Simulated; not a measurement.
# In4S4, PBE: a self-consistent calculation at fixed positions

Program: an electronic-structure code (development build), plane waves with its own PAW datasets. The cell is a known structure type with other elements put in, at an estimated volume. It was generated, and needn't be a real material.

## Input

Lengths are in Å, energies in eV and positions fractional. Keys for the starting density, mixing and convergence are left out.

```yaml
crystal:
  lattice:
    - [11.277751, 0.0, 0.0]
    - [0.0, 3.9219, 0.0]
    - [0.0, 0.0, 4.62851]
  atoms:
    - { symbol: In, position: [0.622, 0.25, 0.373] }
    - { symbol: In, position: [0.878, 0.75, 0.873] }
    - { symbol: In, position: [0.122, 0.25, 0.127] }
    - { symbol: In, position: [0.378, 0.75, 0.627] }
    - { symbol: S, position: [0.8491, 0.25, 0.5011] }
    - { symbol: S, position: [0.6509, 0.75, 0.0011] }
    - { symbol: S, position: [0.3491, 0.25, 0.9989] }
    - { symbol: S, position: [0.1509, 0.75, 0.4989] }
kpoints:
  mp_grid: { grid: [2, 5, 4], shift: [0.5, 0.0, 0.5] }
magnetization:
  spin_polarized: false
scf:
  occupations: { method: fermi_dirac }
  lower_state_search: "off"
hamiltonian:
  pseudopotentials: { kind: paw }
  xc: pbe
basis:
  ecutwfc: 420
```

## Result

- Free energy: -26001.9132 eV per cell, -3250.2392 eV per atom (its zero depends on the PAW datasets)
- Energy extrapolated to zero smearing: -26001.8388 eV per cell
- Valence electrons: 76
- k-points at the start of the run: 6
- Spin: not polarised

Electrons near each atom are the smooth valence density's integral over a sphere (radii in Å: In 1.40, S 1.32). The spheres may overlap, only waves up to 11 Å⁻¹ are summed, and the values aren't ionic charges.

| Atom | Electrons |
|---|---|
| In 1 | 11.31 |
| In 2 | 11.31 |
| In 3 | 11.31 |
| In 4 | 11.31 |
| S 5 | 5.24 |
| S 6 | 5.24 |
| S 7 | 5.24 |
| S 8 | 5.24 |

Long-wave Fourier components of the smooth valence density, as the integral over the cell of the density times exp(-iG·r), in electrons:

| h k l | d, Å | Re | Im |
|---|---|---|---|
| 2 0 0 | 5.639 | -4.43 | 0.00 |
| 1 0 1 | 4.282 | 9.85 | 0.00 |
| 1 0 -1 | 4.282 | 9.85 | 0.00 |
| 2 0 1 | 3.578 | -24.7 | 0.00 |
| 2 0 -1 | 3.578 | 24.7 | 0.00 |
| 2 1 0 | 3.220 | -20.6 | 0.00 |
| 2 -1 0 | 3.220 | 20.6 | 0.00 |
| 0 1 1 | 2.992 | -21.3 | 0.00 |
| 0 1 -1 | 2.992 | 21.3 | 0.00 |
| 3 0 1 | 2.918 | -3.92 | 0.00 |
| 3 0 -1 | 2.918 | -3.92 | 0.00 |
| 1 1 1 | 2.892 | -22.1 | 0.00 |
| 1 1 -1 | 2.892 | -22.1 | 0.00 |
| 1 -1 1 | 2.892 | 22.1 | 0.00 |

This state isn't known to be the ground state.
